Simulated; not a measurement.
# As4Mg2Bi2, a composed functional: a self-consistent calculation at fixed positions

Program: an electronic-structure code (development build), plane waves with its own PAW datasets. The cell is a known structure type with other elements put in, at an estimated volume. It was generated, and needn't be a real material.

## Input

Lengths are in Å, energies in eV and positions fractional. Keys for the starting density, mixing and convergence are left out.

```yaml
crystal:
  lattice:
    - [0.0, 6.387826, 0.0]
    - [6.387826, 0.0, 0.0]
    - [3.193913, 3.193913, -5.635824]
  atoms:
    - { symbol: As, position: [0.375, 0.395, 0.75] }
    - { symbol: As, position: [0.605, 0.125, 0.25] }
    - { symbol: As, position: [0.875, 0.855, 0.75] }
    - { symbol: As, position: [0.145, 0.625, 0.25] }
    - { symbol: Mg, position: [0.5, 0.5, 0.0] }
    - { symbol: Mg, position: [0.25, 0.75, 0.5] }
    - { symbol: Bi, position: [0.0, 0.0, 0.0] }
    - { symbol: Bi, position: [0.75, 0.25, 0.5] }
kpoints:
  mp_grid: { grid: [3, 3, 3], shift: [0.0, 0.0, 0.0] }
magnetization:
  spin_polarized: false
scf:
  occupations: { method: fermi_dirac }
  lower_state_search: "off"
hamiltonian:
  pseudopotentials: { kind: paw }
  xc: { exchange: r2scan, correlation: pbe }
basis:
  ecutwfc: 500
```

## Result

- Free energy: -48128.4022 eV per cell, -6016.0503 eV per atom (its zero depends on the PAW datasets)
- Energy extrapolated to zero smearing: -48128.3312 eV per cell
- Valence electrons: 110
- k-points at the start of the run: 6
- Spin: not polarised

Electrons near each atom are the smooth valence density's integral over a sphere (radii in Å: As 1.40, Mg 1.40, Bi 1.40). The spheres may overlap, only waves up to 11 Å⁻¹ are summed, and the values aren't ionic charges.

| Atom | Electrons |
|---|---|
| As 1 | 14.15 |
| As 2 | 14.15 |
| As 3 | 14.15 |
| As 4 | 14.15 |
| Mg 5 | 9.04 |
| Mg 6 | 9.04 |
| Bi 7 | 12.79 |
| Bi 8 | 12.79 |

Long-wave Fourier components of the smooth valence density, as its integral over the cell times exp(-iG·r), in electrons:

| h k l | d, Å | Re | Im |
|---|---|---|---|
| 0 1 0 | 5.557 | 0.93 | -0.93 |
| 0 1 1 | 5.557 | 0.93 | 0.93 |
| 1 0 0 | 5.557 | 0.93 | 0.93 |
| 1 0 1 | 5.557 | 0.93 | -0.93 |
| 1 1 0 | 3.525 | 33.4 | 44.3 |
| 1 1 2 | 3.525 | 33.4 | -44.3 |
| 1 -1 1 | 3.525 | 33.4 | 44.3 |
| 1 -1 -1 | 3.525 | 33.4 | -44.3 |
| 0 1 2 | 3.239 | 2.98 | -2.98 |
| 0 1 -1 | 3.239 | 2.98 | 2.98 |
| 1 0 2 | 3.239 | 2.98 | 2.98 |
| 1 0 -1 | 3.239 | 2.98 | -2.98 |
| 0 2 1 | 3.194 | -10.1 | 0.00 |
| 2 0 1 | 3.194 | -10.1 | 0.00 |

This state isn't known to be the ground state.
